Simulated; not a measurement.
# OBr2Na4Si2Au6, PBE: a self-consistent calculation at fixed positions

Program: an electronic-structure code (development build), plane waves with its own PAW datasets. The cell is a stack of two films. It was generated, and needn't be a real material.

## Input

Lengths are in Å, energies in eV and positions fractional. Keys for the starting density, mixing and convergence are left out.

```yaml
crystal:
  lattice:
    - [4.69031, 0.000827, -0.003552]
    - [-0.000819, -4.640369, 0.001328]
    - [-0.010718, -0.004048, 14.133696]
  atoms:
    - { symbol: O, position: [0.927553, 0.484022, 0.431726] }
    - { symbol: Br, position: [0.905372, 0.423413, 0.078381] }
    - { symbol: Br, position: [0.414003, 0.918091, 0.273865] }
    - { symbol: Na, position: [0.897307, 0.46231, 0.272251] }
    - { symbol: Na, position: [0.413876, 0.987271, 0.073482] }
    - { symbol: Na, position: [0.889484, 0.966575, 0.429652] }
    - { symbol: Na, position: [0.413823, 0.462544, 0.420304] }
    - { symbol: Si, position: [0.126177, 0.813644, 0.579888] }
    - { symbol: Si, position: [0.812208, 0.312564, 0.806745] }
    - { symbol: Au, position: [0.825899, 0.320383, 0.585087] }
    - { symbol: Au, position: [0.115272, 0.830655, 0.805937] }
    - { symbol: Au, position: [0.629372, 0.858792, 0.701097] }
    - { symbol: Au, position: [0.609788, 0.80822, 0.919095] }
    - { symbol: Au, position: [0.26753, 0.35581, 0.929092] }
    - { symbol: Au, position: [0.300836, 0.347714, 0.693829] }
kpoints:
  mp_grid: { grid: [4, 4, 2], shift: [0.5, 0.5, 0.0] }
magnetization:
  spin_polarized: false
scf:
  occupations: { method: fermi_dirac, width: 0.0226 }
  lower_state_search: "off"
hamiltonian:
  pseudopotentials: { kind: paw }
  xc: pbe
basis:
  ecutwfc: 420
```

## Result

- Free energy: -92249.9434 eV per cell, -6149.9962 eV per atom (its zero depends on the PAW datasets)
- Energy extrapolated to zero smearing: -92249.9381 eV per cell
- Valence electrons: 178
- k-points at the start of the run: 16
- Spin: not polarised

Electrons near each atom are the smooth valence density's integral over a sphere (radii in Å: O 0.95, Br 1.40, Na 1.40, Si 1.40, Au 1.40). The spheres may overlap, only waves up to 11 Å⁻¹ are summed, and the values aren't ionic charges.

| Atom | Electrons |
|---|---|
| O 1 | 5.55 |
| Br 2 | 6.09 |
| Br 3 | 6.10 |
| Na 4 | 8.32 |
| Na 5 | 8.40 |
| Na 6 | 8.51 |
| Na 7 | 8.36 |
| Si 8 | 2.96 |
| Si 9 | 3.03 |
| Au 10 | 17.85 |
| Au 11 | 17.88 |
| Au 12 | 17.89 |
| Au 13 | 17.84 |
| Au 14 | 17.82 |
| Au 15 | 17.88 |

Long-wave Fourier components of the smooth valence density, as its integral over the cell times exp(-iG·r), in electrons:

| h k l | d, Å | Re | Im |
|---|---|---|---|
| 0 0 1 | 14.134 | -0.14 | 51.4 |
| 0 0 2 | 7.067 | -4.54 | 12.6 |
| 0 0 3 | 4.711 | 18.2 | 1.21 |
| 1 0 0 | 4.690 | -4.26 | -0.73 |
| 0 1 0 | 4.640 | -7.52 | -0.59 |
| 1 0 -1 | 4.454 | -25.7 | -13.5 |
| 1 0 1 | 4.450 | -7.67 | -28.4 |
| 0 1 1 | 4.410 | 5.24 | 22.4 |
| 0 1 -1 | 4.408 | 18.0 | 7.93 |
| 1 0 -2 | 3.911 | -12.6 | 4.45 |
| 1 0 2 | 3.905 | 10.6 | 12.0 |
| 0 1 2 | 3.880 | -29.1 | -16.5 |
| 0 1 -2 | 3.878 | 13.0 | -13.2 |
| 0 0 4 | 3.533 | -7.00 | 25.7 |

This state isn't known to be the ground state.
